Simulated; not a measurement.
# Na2MgP2O6, a composed functional: a self-consistent calculation at fixed positions

Program: an electronic-structure code (development build), plane waves with its own PAW datasets. The cell is a known structure type with other elements put in, at an estimated volume. It was generated, and needn't be a real material.

## Input

Lengths are in Å, energies in eV and positions fractional. Keys for the starting density, mixing and convergence are left out.

```yaml
crystal:
  lattice:
    - [5.148028, 0.0, 0.0]
    - [-2.574014, 4.458326, 0.0]
    - [-2.574014, 1.486105, 5.696655]
  atoms:
    - { symbol: Na, position: [0.196, 0.804, 0.588] }
    - { symbol: Na, position: [0.804, 0.196, 0.412] }
    - { symbol: Mg, position: [0.0, 0.0, 0.0] }
    - { symbol: P, position: [0.41, 0.59, 0.23] }
    - { symbol: P, position: [0.59, 0.41, 0.77] }
    - { symbol: O, position: [0.703, 0.682, 0.23] }
    - { symbol: O, position: [0.318, 0.791, 0.23] }
    - { symbol: O, position: [0.209, 0.297, 0.23] }
    - { symbol: O, position: [0.297, 0.318, 0.77] }
    - { symbol: O, position: [0.682, 0.209, 0.77] }
    - { symbol: O, position: [0.791, 0.703, 0.77] }
kpoints:
  mp_grid: { grid: [4, 4, 3], shift: [0.0, 0.0, 0.5] }
magnetization:
  spin_polarized: false
scf:
  occupations: { method: fermi_dirac, width: 0.1056 }
  lower_state_search: "off"
hamiltonian:
  pseudopotentials: { kind: paw }
  xc: { exchange: { rpw86: 0.52, slater: 0.48 }, correlation: lyp }
basis:
  ecutwfc: 420
```

## Result

- Free energy: -9718.3336 eV per cell, -883.4849 eV per atom (its zero depends on the PAW datasets)
- Energy extrapolated to zero smearing: -9718.3252 eV per cell
- Valence electrons: 74
- k-points at the start of the run: 26
- Spin: not polarised

Electrons near each atom are the smooth valence density's integral over a sphere (radii in Å: Na 1.40, Mg 1.40, P 1.39, O 0.95). The spheres may overlap, only waves up to 11 Å⁻¹ are summed, and the values aren't ionic charges.

| Atom | Electrons |
|---|---|
| Na 1 | 8.28 |
| Na 2 | 8.28 |
| Mg 3 | 9.31 |
| P 4 | 12.02 |
| P 5 | 12.02 |
| O 6 | 6.12 |
| O 7 | 6.12 |
| O 8 | 6.12 |
| O 9 | 6.12 |
| O 10 | 6.12 |
| O 11 | 6.12 |

Long-wave Fourier components of the smooth valence density, as its integral over the cell times exp(-iG·r), in electrons:

| h k l | d, Å | Re | Im |
|---|---|---|---|
| 0 0 1 | 5.697 | 0.15 | 0.00 |
| 0 1 0 | 4.314 | 3.45 | 0.00 |
| 1 0 0 | 4.314 | 3.45 | 0.00 |
| 1 -1 -1 | 4.314 | 3.45 | 0.00 |
| 0 1 1 | 3.953 | 7.52 | 0.00 |
| 1 0 -1 | 3.953 | 7.52 | 0.00 |
| 1 -1 0 | 3.953 | 7.52 | 0.00 |
| 0 1 -1 | 3.085 | -0.97 | 0.00 |
| 1 0 1 | 3.085 | -0.97 | 0.00 |
| 1 -1 -2 | 3.085 | -0.98 | 0.00 |
| 0 0 2 | 2.848 | -15.4 | 0.00 |
| 0 1 2 | 2.713 | 27.3 | 0.00 |
| 1 0 -2 | 2.713 | 27.3 | 0.00 |
| 1 -1 1 | 2.713 | 27.3 | 0.00 |

This state isn't known to be the ground state.
